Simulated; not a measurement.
# Zr2O2Se2Dy4Au4, r2SCAN: a self-consistent calculation at fixed positions

Program: an electronic-structure code (development build), plane waves with its own PAW datasets. The cell is a stack of two films. It was generated, and needn't be a real material.

## Input

Lengths are in Å, energies in eV and positions fractional. Keys for the starting density, mixing and convergence are left out.

```yaml
crystal:
  lattice:
    - [3.606795, 0.080432, -0.004965]
    - [0.080432, 3.562442, -0.024322]
    - [-0.028972, -0.141938, 21.122896]
  atoms:
    - { symbol: Zr, position: [0.400378, 0.471836, 0.276774] }
    - { symbol: Zr, position: [0.891938, 0.996313, 0.174333] }
    - { symbol: O, position: [0.406292, 0.994698, 0.228716] }
    - { symbol: O, position: [0.863635, 0.524935, 0.233453] }
    - { symbol: Se, position: [0.41827, 0.40284, 0.11138] }
    - { symbol: Se, position: [0.917002, 0.927082, 0.029912] }
    - { symbol: Dy, position: [0.838517, 0.370773, 0.461517] }
    - { symbol: Dy, position: [0.844008, 0.370484, 0.619003] }
    - { symbol: Dy, position: [0.801977, 0.437902, 0.78163] }
    - { symbol: Dy, position: [0.850232, 0.388569, 0.939143] }
    - { symbol: Au, position: [0.371332, 0.904593, 0.390938] }
    - { symbol: Au, position: [0.391408, 0.943229, 0.552406] }
    - { symbol: Au, position: [0.334534, 0.922919, 0.702867] }
    - { symbol: Au, position: [0.386094, 0.851188, 0.865411] }
kpoints:
  mp_grid: { grid: [5, 5, 1], shift: [0.0, 0.5, 0.0] }
magnetization:
  spin_polarized: false
scf:
  occupations: { method: gaussian, width: 0.0343 }
  lower_state_search: standard
hamiltonian:
  pseudopotentials: { kind: paw }
  xc: r2scan
basis:
  ecutwfc: 500
```

## Result

- Free energy: -115604.0830 eV per cell, -8257.4345 eV per atom (its zero depends on the PAW datasets)
- Energy extrapolated to zero smearing: -115604.0598 eV per cell
- Valence electrons: 224
- k-points at the start of the run: 13
- Spin: not polarised

Electrons near each atom are the smooth valence density's integral over a sphere (radii in Å: Zr 1.40, O 0.95, Se 1.40, Dy 1.40, Au 1.40). The spheres may overlap, only waves up to 11 Å⁻¹ are summed, and the values aren't ionic charges.

| Atom | Electrons |
|---|---|
| Zr 1 | 10.51 |
| Zr 2 | 10.24 |
| O 3 | 5.94 |
| O 4 | 5.94 |
| Se 5 | 15.22 |
| Se 6 | 15.21 |
| Dy 7 | 17.91 |
| Dy 8 | 18.00 |
| Dy 9 | 17.94 |
| Dy 10 | 18.04 |
| Au 11 | 17.97 |
| Au 12 | 18.06 |
| Au 13 | 17.99 |
| Au 14 | 18.04 |

Long-wave Fourier components of the smooth valence density, as its integral over the cell times exp(-iG·r), in electrons:

| h k l | d, Å | Re | Im |
|---|---|---|---|
| 0 0 1 | 21.121 | -4.25 | 14.6 |
| 0 0 2 | 10.561 | 3.90 | -4.02 |
| 0 0 3 | 7.040 | -11.3 | 2.00 |
| 0 0 4 | 5.280 | -4.18 | 11.5 |
| 0 0 5 | 4.224 | 9.68 | -6.98 |
| 1 0 0 | 3.604 | -9.85 | 11.3 |
| 0 1 0 | 3.559 | 1.51 | -7.30 |
| 1 0 -1 | 3.554 | 23.5 | 4.18 |
| 1 0 1 | 3.551 | 3.33 | 16.1 |
| 0 0 6 | 3.520 | -26.2 | -0.74 |
| 0 1 -1 | 3.518 | -5.85 | 5.11 |
| 0 1 1 | 3.502 | -8.33 | 1.61 |
| 1 0 -2 | 3.413 | 15.6 | 18.9 |
| 1 0 2 | 3.409 | 17.2 | 9.14 |

This state isn't known to be the ground state.
